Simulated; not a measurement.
# Ga2CaAl2, PBE: a self-consistent calculation at fixed positions

Program: an electronic-structure code (development build), plane waves with its own PAW datasets. The cell is strained, with displaced atoms. It was generated, and needn't be a real material.

## Input

Lengths are in Å, energies in eV and positions fractional. Keys for the starting density, mixing and convergence are left out.

```yaml
crystal:
  lattice:
    - [0.027012, 4.372666, -0.042822]
    - [4.364892, 0.027012, -0.054612]
    - [2.26626, 2.254969, -5.818238]
  atoms:
    - { symbol: Ga, position: [0.321784, 0.357535, 0.24798] }
    - { symbol: Ga, position: [0.616952, 0.597528, 0.779716] }
    - { symbol: Ca, position: [0.976411, 0.004368, 0.005124] }
    - { symbol: Al, position: [0.752046, 0.274765, 0.506438] }
    - { symbol: Al, position: [0.248274, 0.742215, 0.48859] }
kpoints:
  mp_grid: { grid: [5, 5, 3], shift: [0.0, 0.5, 0.0] }
magnetization:
  spin_polarized: false
scf:
  occupations: { method: methfessel_paxton, width: 0.0115 }
  lower_state_search: "off"
hamiltonian:
  pseudopotentials: { kind: paw }
  xc: pbe
basis:
  ecutwfc: 420
```

## Result

- Free energy: -10459.2435 eV per cell, -2091.8487 eV per atom (its zero depends on the PAW datasets)
- Energy extrapolated to zero smearing: -10459.2435 eV per cell
- Valence electrons: 42
- k-points at the start of the run: 38
- Spin: not polarised

Electrons near each atom are the smooth valence density's integral over a sphere (radii in Å: Ga 1.40, Ca 1.40, Al 1.40). The spheres may overlap, only waves up to 11 Å⁻¹ are summed, and the values aren't ionic charges.

| Atom | Electrons |
|---|---|
| Ga 1 | 12.17 |
| Ga 2 | 12.06 |
| Ca 3 | 8.35 |
| Al 4 | 2.03 |
| Al 5 | 2.02 |

Long-wave Fourier components of the smooth valence density, as its integral over the cell times exp(-iG·r), in electrons:

| h k l | d, Å | Re | Im |
|---|---|---|---|
| 0 0 1 | 5.767 | 6.55 | -0.52 |
| 0 1 1 | 4.115 | -8.54 | -1.29 |
| 1 0 1 | 4.114 | -11.2 | -1.10 |
| 1 0 0 | 4.062 | -5.50 | -1.38 |
| 0 1 0 | 4.049 | -8.51 | -2.34 |
| 1 1 1 | 3.107 | 22.1 | 5.00 |
| 1 -1 0 | 3.070 | 22.6 | 1.87 |
| 0 1 2 | 2.921 | 15.6 | -0.82 |
| 1 0 2 | 2.915 | 13.2 | 0.61 |
| 0 0 2 | 2.884 | -11.1 | 2.72 |
| 1 0 -1 | 2.860 | 17.8 | 4.57 |
| 0 1 -1 | 2.850 | 15.9 | 2.46 |
| 1 1 2 | 2.772 | 11.0 | 1.10 |
| 1 -1 -1 | 2.714 | 4.21 | 0.89 |

This state isn't known to be the ground state.
